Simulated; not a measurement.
# Ni2SnMn, HSE06: a self-consistent calculation at fixed positions

Program: an electronic-structure code (development build), plane waves with its own PAW datasets. The cell is a known structure type with other elements put in, at an estimated volume. It was generated, and needn't be a real material.

## Input

Lengths are in Å, energies in eV and positions fractional. Keys for the starting density, mixing and convergence are left out.

```yaml
crystal:
  lattice:
    - [0.0, 3.078625, 3.078625]
    - [3.078625, 0.0, 3.078625]
    - [3.078625, 3.078625, 0.0]
  atoms:
    - { symbol: Ni, position: [0.5, 0.5, 0.5], spin: 2.0 }
    - { symbol: Sn, position: [0.75, 0.75, 0.75] }
    - { symbol: Mn, position: [0.25, 0.25, 0.25], spin: 4.5 }
    - { symbol: Ni, position: [0.0, 0.0, 0.0], spin: 2.0 }
kpoints:
  mp_grid: { grid: [3, 3, 3], shift: [0, 0, 0] }
magnetization:
  spin_polarized: true
scf:
  occupations: { method: fermi_dirac }
  lower_state_search: full
hamiltonian:
  pseudopotentials: { kind: paw }
  xc: hse06
basis:
  ecutwfc: 420
```

## Result

The hybrid ran on the mesh above. Its free energy and density were then corrected to a 5×5×5 mesh, by adding the change that a PBE run showed between the two meshes.

- Free energy: -21603.4803 eV per cell, -5400.8701 eV per atom (its zero depends on the PAW datasets)
- Valence electrons: 65
- Spin: collinear
- Total spin moment of the cell: about 5.1 μB

Electrons near each atom are the smooth valence density's integral over a sphere (radii in Å: Ni 1.38, Sn 1.40, Mn 1.40). The spheres may overlap, only waves up to 11 Å⁻¹ are summed, and the values aren't ionic charges. The spin moments are the program's own, from other spheres that don't overlap.

| Atom | Electrons | Spin moment, μB |
|---|---|---|
| Ni 1 | 17.76 | 0.69 |
| Sn 2 | 12.34 | -0.01 |
| Mn 3 | 14.08 | 4.21 |
| Ni 4 | 17.76 | 0.69 |

Long-wave Fourier components of the smooth valence density, as its integral over the cell times exp(-iG·r), in electrons:

| h k l | d, Å | Re | Im |
|---|---|---|---|
| 0 0 1 | 3.555 | 0.00 | -2.03 |
| 0 1 0 | 3.555 | 0.00 | -2.03 |
| 1 0 0 | 3.555 | 0.00 | -2.03 |
| 1 1 1 | 3.555 | 0.00 | 2.03 |
| 0 1 1 | 3.079 | 8.85 | 0.00 |
| 1 0 1 | 3.079 | 8.85 | 0.00 |
| 1 1 0 | 3.079 | 8.85 | 0.00 |
| 0 1 -1 | 2.177 | 36.4 | 0.00 |
| 1 0 -1 | 2.177 | 36.4 | 0.00 |
| 1 1 2 | 2.177 | 36.4 | 0.00 |
| 1 2 1 | 2.177 | 36.4 | 0.00 |
| 1 -1 0 | 2.177 | 36.4 | 0.00 |
| 2 1 1 | 2.177 | 36.4 | 0.00 |
| 0 1 2 | 1.857 | 0.00 | 2.26 |

This state isn't known to be the ground state.
